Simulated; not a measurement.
# Eu2Bi4P4, a composed functional: a self-consistent calculation at fixed positions

Program: an electronic-structure code (development build), plane waves with its own PAW datasets. The cell is a known structure type with other elements put in, then strained and with its atoms displaced. It was generated, and needn't be a real material.

## Input

Lengths are in Å, energies in eV and positions fractional. Keys for the starting density, mixing and convergence are left out.

```yaml
crystal:
  lattice:
    - [4.225237, -0.004412, -8.1e-05]
    - [-2.116439, 3.676006, -0.007403]
    - [-0.000351, -0.037042, 18.254689]
  atoms:
    - { symbol: Eu, position: [0.003216, 0.988802, 0.999767] }
    - { symbol: Eu, position: [0.003519, 0.998506, 0.498546] }
    - { symbol: Bi, position: [0.682368, 0.350096, 0.173312] }
    - { symbol: Bi, position: [0.327649, 0.657839, 0.670293] }
    - { symbol: Bi, position: [0.651536, 0.334471, 0.32809] }
    - { symbol: Bi, position: [0.336698, 0.668149, 0.828369] }
    - { symbol: P, position: [0.341868, 0.675251, 0.103743] }
    - { symbol: P, position: [0.660398, 0.315432, 0.603534] }
    - { symbol: P, position: [0.327231, 0.663236, 0.39402] }
    - { symbol: P, position: [0.655379, 0.319498, 0.892485] }
kpoints:
  mp_grid: { grid: [5, 5, 1], shift: [0.0, 0.5, 0.0] }
magnetization:
  spin_polarized: false
scf:
  occupations: { method: fermi_dirac }
  lower_state_search: "off"
hamiltonian:
  pseudopotentials: { kind: paw }
  xc: { exchange: slater, correlation: pbe }
basis:
  ecutwfc: 420
```

## Result

- Free energy: -67768.0997 eV per cell, -6776.8100 eV per atom (its zero depends on the PAW datasets)
- Energy extrapolated to zero smearing: -67767.1609 eV per cell
- Valence electrons: 114
- k-points at the start of the run: 13
- Spin: not polarised

Electrons near each atom are the smooth valence density's integral over a sphere (radii in Å: Eu 1.40, Bi 1.40, P 1.39). The spheres may overlap, only waves up to 11 Å⁻¹ are summed, and the values aren't ionic charges.

| Atom | Electrons |
|---|---|
| Eu 1 | 14.67 |
| Eu 2 | 14.68 |
| Bi 3 | 12.83 |
| Bi 4 | 12.83 |
| Bi 5 | 12.85 |
| Bi 6 | 12.85 |
| P 7 | 4.35 |
| P 8 | 4.37 |
| P 9 | 4.38 |
| P 10 | 4.38 |

Long-wave Fourier components of the smooth valence density, as its integral over the cell times exp(-iG·r), in electrons:

| h k l | d, Å | Re | Im |
|---|---|---|---|
| 0 0 1 | 18.255 | -0.26 | -0.24 |
| 0 0 2 | 9.127 | 5.24 | 0.43 |
| 0 0 3 | 6.085 | -0.05 | 0.40 |
| 0 0 4 | 4.564 | -2.65 | 0.08 |
| 0 1 0 | 3.674 | -2.26 | 1.05 |
| 1 -1 0 | 3.666 | -0.59 | -1.60 |
| 1 0 0 | 3.659 | -1.55 | -0.73 |
| 0 0 5 | 3.651 | 0.66 | -1.16 |
| 0 1 -1 | 3.604 | 22.4 | 0.59 |
| 0 1 1 | 3.599 | -22.3 | 1.84 |
| 1 -1 1 | 3.596 | -24.1 | -1.19 |
| 1 -1 -1 | 3.593 | 23.6 | 0.23 |
| 1 0 -1 | 3.590 | -22.9 | 0.70 |
| 1 0 1 | 3.587 | 23.7 | 0.42 |

This state isn't known to be the ground state.
